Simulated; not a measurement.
# IAs4O6KP, a composed functional: a self-consistent calculation at fixed positions

Program: an electronic-structure code (development build), plane waves with its own PAW datasets. The cell is a crystal's, with a point defect. It was generated, and needn't be a real material.

## Input

Lengths are in Å, energies in eV and positions fractional. Keys for the starting density, mixing and convergence are left out.

```yaml
crystal:
  lattice:
    - [2.679659, 4.897834, 0.089911]
    - [-2.85236, 4.997543, 0.074684]
    - [0.026436, 0.164991, 9.691483]
  atoms:
    - { symbol: I, position: [0.019524, 0.998865, 0.016232] }
    - { symbol: As, position: [0.334422, 0.377603, 0.240315] }
    - { symbol: As, position: [0.650383, 0.677654, 0.207706] }
    - { symbol: As, position: [0.348558, 0.370604, 0.771834] }
    - { symbol: As, position: [0.713431, 0.635112, 0.794996] }
    - { symbol: O, position: [0.498543, 0.559618, 0.345224] }
    - { symbol: O, position: [0.490613, 0.999888, 0.323971] }
    - { symbol: O, position: [0.001137, 0.496639, 0.309024] }
    - { symbol: O, position: [0.981658, 0.52294, 0.699093] }
    - { symbol: O, position: [0.465913, 0.056897, 0.673743] }
    - { symbol: O, position: [0.502613, 0.506934, 0.672077] }
    - { symbol: K, position: [0.025505, 0.003066, 0.507914] }
    - { symbol: P, position: [0.554625, 0.33758, 0.017321] }
kpoints:
  mp_grid: { grid: [4, 4, 2], shift: [0.5, 0.0, 0.0] }
magnetization:
  spin_polarized: false
scf:
  occupations: { method: fermi_dirac }
  lower_state_search: "off"
hamiltonian:
  pseudopotentials: { kind: paw }
  xc: { exchange: { b88: 0.7, rpw86: 0.3 }, correlation: lyp }
basis:
  ecutwfc: 420
```

## Result

- Free energy: -32761.3000 eV per cell, -2520.1000 eV per atom (its zero depends on the PAW datasets)
- Energy extrapolated to zero smearing: -32761.2525 eV per cell
- Valence electrons: 127
- k-points at the start of the run: 16
- Spin: not polarised

Electrons near each atom are the smooth valence density's integral over a sphere (radii in Å: I 1.40, As 1.40, O 0.95, K 1.40, P 1.39). The spheres may overlap, only waves up to 11 Å⁻¹ are summed, and the values aren't ionic charges.

| Atom | Electrons |
|---|---|
| I 1 | 15.21 |
| As 2 | 14.64 |
| As 3 | 14.35 |
| As 4 | 15.11 |
| As 5 | 14.94 |
| O 6 | 5.62 |
| O 7 | 5.58 |
| O 8 | 5.74 |
| O 9 | 5.95 |
| O 10 | 5.57 |
| O 11 | 5.73 |
| K 12 | 7.77 |
| P 13 | 4.70 |

Long-wave Fourier components of the smooth valence density, as its integral over the cell times exp(-iG·r), in electrons:

| h k l | d, Å | Re | Im |
|---|---|---|---|
| 0 0 1 | 9.687 | 7.15 | -1.49 |
| 1 1 0 | 4.943 | -6.65 | 0.74 |
| 0 1 0 | 4.901 | -23.0 | 0.85 |
| 0 0 2 | 4.844 | -41.2 | -1.07 |
| 1 0 0 | 4.754 | -17.5 | -1.17 |
| 1 1 1 | 4.465 | 4.86 | -1.91 |
| 0 1 1 | 4.393 | 7.56 | -3.18 |
| 0 1 -1 | 4.354 | -0.46 | 4.46 |
| 1 1 -1 | 4.344 | 11.1 | 0.91 |
| 1 0 1 | 4.305 | 3.69 | 7.11 |
| 1 0 -1 | 4.232 | 8.44 | 2.26 |
| 1 1 2 | 3.520 | 42.0 | -9.84 |
| 0 1 2 | 3.464 | 45.4 | -7.95 |
| 1 0 2 | 3.430 | 35.4 | -1.25 |

This state isn't known to be the ground state.
